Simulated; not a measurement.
# O3Nb3N3, a composed functional: a self-consistent calculation at fixed positions

Program: an electronic-structure code (development build), plane waves with its own PAW datasets. The cell is a known structure type with other elements put in, at an estimated volume. It was generated, and needn't be a real material.

## Input

Lengths are in Å, energies in eV and positions fractional. Keys for the starting density, mixing and convergence are left out.

```yaml
crystal:
  lattice:
    - [7.245706, 0.0, 0.0]
    - [-3.622853, 6.274969, 0.0]
    - [0.0, 0.0, 4.004467]
  atoms:
    - { symbol: O, position: [0.0, 0.0, 0.5] }
    - { symbol: Nb, position: [0.0, 0.0, 0.0] }
    - { symbol: O, position: [0.3333, 0.6667, 0.5] }
    - { symbol: O, position: [0.6666, 0.3333, 0.5] }
    - { symbol: Nb, position: [0.3333, 0.6667, 0.0] }
    - { symbol: Nb, position: [0.6666, 0.3333, 0.0] }
    - { symbol: "N", position: [0.5, 0.0, 0.0] }
    - { symbol: "N", position: [0.5, 0.5, 0.0] }
    - { symbol: "N", position: [0.0, 0.5, 0.0] }
kpoints:
  mp_grid: { grid: [3, 3, 5], shift: [0.0, 0.0, 0.5] }
magnetization:
  spin_polarized: false
scf:
  occupations: { method: fermi_dirac }
  lower_state_search: "off"
hamiltonian:
  pseudopotentials: { kind: paw }
  xc: { exchange: r2scan, correlation: pbe }
basis:
  ecutwfc: 500
```

## Result

- Free energy: -16546.1796 eV per cell, -1838.4644 eV per atom (its zero depends on the PAW datasets)
- Energy extrapolated to zero smearing: -16546.0181 eV per cell
- Valence electrons: 72
- k-points at the start of the run: 12
- Spin: not polarised

Electrons near each atom are the smooth valence density's integral over a sphere (radii in Å: O 0.95, Nb 1.40, N 1.02). The spheres may overlap, only waves up to 11 Å⁻¹ are summed, and the values aren't ionic charges.

| Atom | Electrons |
|---|---|
| O 1 | 5.71 |
| Nb 2 | 10.96 |
| O 3 | 5.69 |
| O 4 | 5.69 |
| Nb 5 | 11.47 |
| Nb 6 | 11.47 |
| N 7 | 4.68 |
| N 8 | 4.67 |
| N 9 | 4.67 |

Long-wave Fourier components of the smooth valence density, as its integral over the cell times exp(-iG·r), in electrons:

| h k l | d, Å | Re | Im |
|---|---|---|---|
| 0 1 0 | 6.275 | -4.89 | 0.00 |
| 1 0 0 | 6.275 | -4.90 | -0.01 |
| 1 -1 0 | 6.275 | -4.90 | -0.01 |
| 0 0 1 | 4.005 | 21.8 | 0.00 |
| 1 1 0 | 3.623 | 34.5 | 0.01 |
| 1 -2 0 | 3.623 | 34.5 | 0.01 |
| 2 -1 0 | 3.623 | 34.5 | 0.02 |
| 0 1 1 | 3.376 | -3.71 | 0.00 |
| 0 1 -1 | 3.376 | -3.71 | 0.00 |
| 1 0 1 | 3.376 | -3.72 | 0.00 |
| 1 0 -1 | 3.376 | -3.72 | 0.00 |
| 1 -1 1 | 3.376 | -3.72 | 0.00 |
| 1 -1 -1 | 3.376 | -3.72 | 0.00 |
| 0 2 0 | 3.138 | 10.8 | 0.00 |

A later search on this cell and these settings reached a state 7.2 meV per atom lower, so the state above isn't the ground state.
